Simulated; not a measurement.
# Sc2Mg4, PBE: a self-consistent calculation at fixed positions

Program: an electronic-structure code (development build), plane waves with its own PAW datasets. The cell is a known structure type with other elements put in, at an estimated volume. It was generated, and needn't be a real material.

## Input

Lengths are in Å, energies in eV and positions fractional. Keys for the starting density, mixing and convergence are left out.

```yaml
crystal:
  lattice:
    - [0.0, 4.064338, 4.064338]
    - [4.064338, 0.0, 4.064338]
    - [4.064338, 4.064338, 0.0]
  atoms:
    - { symbol: Sc, position: [0.0, 0.0, 0.0] }
    - { symbol: Sc, position: [0.25, 0.25, 0.25] }
    - { symbol: Mg, position: [0.625, 0.625, 0.625] }
    - { symbol: Mg, position: [0.125, 0.625, 0.625] }
    - { symbol: Mg, position: [0.625, 0.625, 0.125] }
    - { symbol: Mg, position: [0.625, 0.125, 0.625] }
kpoints:
  mp_grid: { grid: [4, 4, 4], shift: [0.0, 0.0, 0.0] }
magnetization:
  spin_polarized: false
scf:
  occupations: { method: fermi_dirac }
  lower_state_search: "off"
hamiltonian:
  pseudopotentials: { kind: paw }
  xc: pbe
basis:
  ecutwfc: 420
```

## Result

- Free energy: -11966.7353 eV per cell, -1994.4559 eV per atom (its zero depends on the PAW datasets)
- Energy extrapolated to zero smearing: -11966.6081 eV per cell
- Valence electrons: 62
- k-points at the start of the run: 8
- Spin: not polarised

Electrons near each atom are the smooth valence density's integral over a sphere (radii in Å: Sc 1.40, Mg 1.40). The spheres may overlap, only waves up to 11 Å⁻¹ are summed, and the values aren't ionic charges.

| Atom | Electrons |
|---|---|
| Sc 1 | 9.32 |
| Sc 2 | 9.32 |
| Mg 3 | 9.03 |
| Mg 4 | 9.03 |
| Mg 5 | 9.03 |
| Mg 6 | 9.03 |

Long-wave Fourier components of the smooth valence density, as its integral over the cell times exp(-iG·r), in electrons:

| h k l | d, Å | Re | Im |
|---|---|---|---|
| 0 0 1 | 4.693 | -3.49 | 3.49 |
| 0 1 0 | 4.693 | -3.49 | 3.49 |
| 1 0 0 | 4.693 | -3.49 | 3.49 |
| 1 1 1 | 4.693 | -3.49 | -3.49 |
| 1 2 1 | 2.874 | 12.0 | 0.00 |
| 2 1 1 | 2.874 | 12.0 | 0.00 |
| 0 1 -1 | 2.874 | 12.0 | 0.00 |
| 1 0 -1 | 2.874 | 12.0 | 0.00 |
| 1 1 2 | 2.874 | 12.0 | 0.00 |
| 1 -1 0 | 2.874 | 12.0 | 0.00 |
| 0 1 2 | 2.451 | 14.3 | 14.3 |
| 0 2 1 | 2.451 | 14.3 | 14.3 |
| 1 0 2 | 2.451 | 14.3 | 14.3 |
| 1 1 -1 | 2.451 | 14.3 | -14.3 |

This state isn't known to be the ground state.
